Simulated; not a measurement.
# Re2O12Sr4Zn2, r2SCAN: a self-consistent calculation at fixed positions

Program: an electronic-structure code (development build), plane waves with its own PAW datasets. The cell is strained, with displaced atoms. It was generated, and needn't be a real material.

## Input

Lengths are in Å, energies in eV and positions fractional. Keys for the starting density, mixing and convergence are left out.

```yaml
crystal:
  lattice:
    - [-2.63211, 2.667678, 3.877894]
    - [5.383679, 0.018315, 0.070482]
    - [2.668741, 8.035501, -3.874993]
  atoms:
    - { symbol: Re, position: [0.271291, 0.511307, 0.252477] }
    - { symbol: Re, position: [0.754475, 0.509919, 0.736853] }
    - { symbol: O, position: [0.395862, 0.264211, 0.861997] }
    - { symbol: O, position: [0.876653, 0.246249, 0.366459] }
    - { symbol: O, position: [0.110817, 0.740841, 0.619766] }
    - { symbol: O, position: [0.622227, 0.744796, 0.122769] }
    - { symbol: O, position: [0.10047, 0.282209, 0.110776] }
    - { symbol: O, position: [0.613045, 0.292155, 0.604542] }
    - { symbol: O, position: [0.158281, 0.779516, 0.145353] }
    - { symbol: O, position: [0.634251, 0.77309, 0.649301] }
    - { symbol: O, position: [0.397308, 0.702457, 0.390071] }
    - { symbol: O, position: [0.880089, 0.717306, 0.885419] }
    - { symbol: O, position: [0.360824, 0.231212, 0.348984] }
    - { symbol: O, position: [0.876168, 0.218747, 0.861182] }
    - { symbol: Sr, position: [0.117273, 0.232775, 0.62837] }
    - { symbol: Sr, position: [0.619132, 0.216163, 0.130496] }
    - { symbol: Sr, position: [0.368488, 0.769249, 0.871719] }
    - { symbol: Sr, position: [0.885902, 0.778529, 0.371602] }
    - { symbol: Zn, position: [0.020054, 0.000737, 0.998017] }
    - { symbol: Zn, position: [0.508416, 0.990784, 0.505234] }
kpoints:
  mp_grid: { grid: [4, 4, 2], shift: [0.5, 0.5, 0.0] }
magnetization:
  spin_polarized: false
scf:
  occupations: { method: fermi_dirac }
  lower_state_search: "off"
hamiltonian:
  pseudopotentials: { kind: paw }
  xc: r2scan
basis:
  ecutwfc: 500
```

## Result

- Free energy: -49470.6816 eV per cell, -2473.5341 eV per atom (its zero depends on the PAW datasets)
- Energy extrapolated to zero smearing: -49470.5065 eV per cell
- Valence electrons: 166
- k-points at the start of the run: 16
- Spin: not polarised

Electrons near each atom are the smooth valence density's integral over a sphere (radii in Å: Re 1.40, O 0.95, Sr 1.40, Zn 1.40). The spheres may overlap, only waves up to 11 Å⁻¹ are summed, and the values aren't ionic charges.

| Atom | Electrons |
|---|---|
| Re 1 | 15.24 |
| Re 2 | 15.08 |
| O 3 | 5.83 |
| O 4 | 5.79 |
| O 5 | 5.86 |
| O 6 | 5.81 |
| O 7 | 5.80 |
| O 8 | 5.86 |
| O 9 | 5.87 |
| O 10 | 5.92 |
| O 11 | 5.91 |
| O 12 | 5.81 |
| O 13 | 5.89 |
| O 14 | 5.78 |
| Sr 15 | 8.12 |
| Sr 16 | 8.15 |
| Sr 17 | 8.11 |
| Sr 18 | 8.15 |
| Zn 19 | 12.44 |
| Zn 20 | 12.37 |

Long-wave Fourier components of the smooth valence density, as its integral over the cell times exp(-iG·r), in electrons:

| h k l | d, Å | Re | Im |
|---|---|---|---|
| 0 0 1 | 8.832 | -1.29 | 0.18 |
| 1 0 0 | 4.689 | -1.06 | -0.30 |
| 0 1 1 | 4.639 | 1.52 | -1.24 |
| 1 -1 0 | 4.556 | 1.69 | 1.58 |
| 0 1 0 | 4.489 | -0.29 | 1.79 |
| 1 0 1 | 4.418 | -3.24 | -0.68 |
| 0 0 2 | 4.416 | -5.52 | -1.66 |
| 1 -1 -1 | 4.381 | -6.41 | -1.06 |
| 1 0 -1 | 3.911 | 35.2 | -3.93 |
| 0 1 2 | 3.808 | 33.2 | 1.03 |
| 1 -1 1 | 3.782 | 33.2 | -0.07 |
| 0 1 -1 | 3.571 | 2.45 | -0.05 |
| 1 -1 -2 | 3.500 | -0.11 | -2.55 |
| 1 0 2 | 3.479 | 3.15 | 0.98 |

This state isn't known to be the ground state.
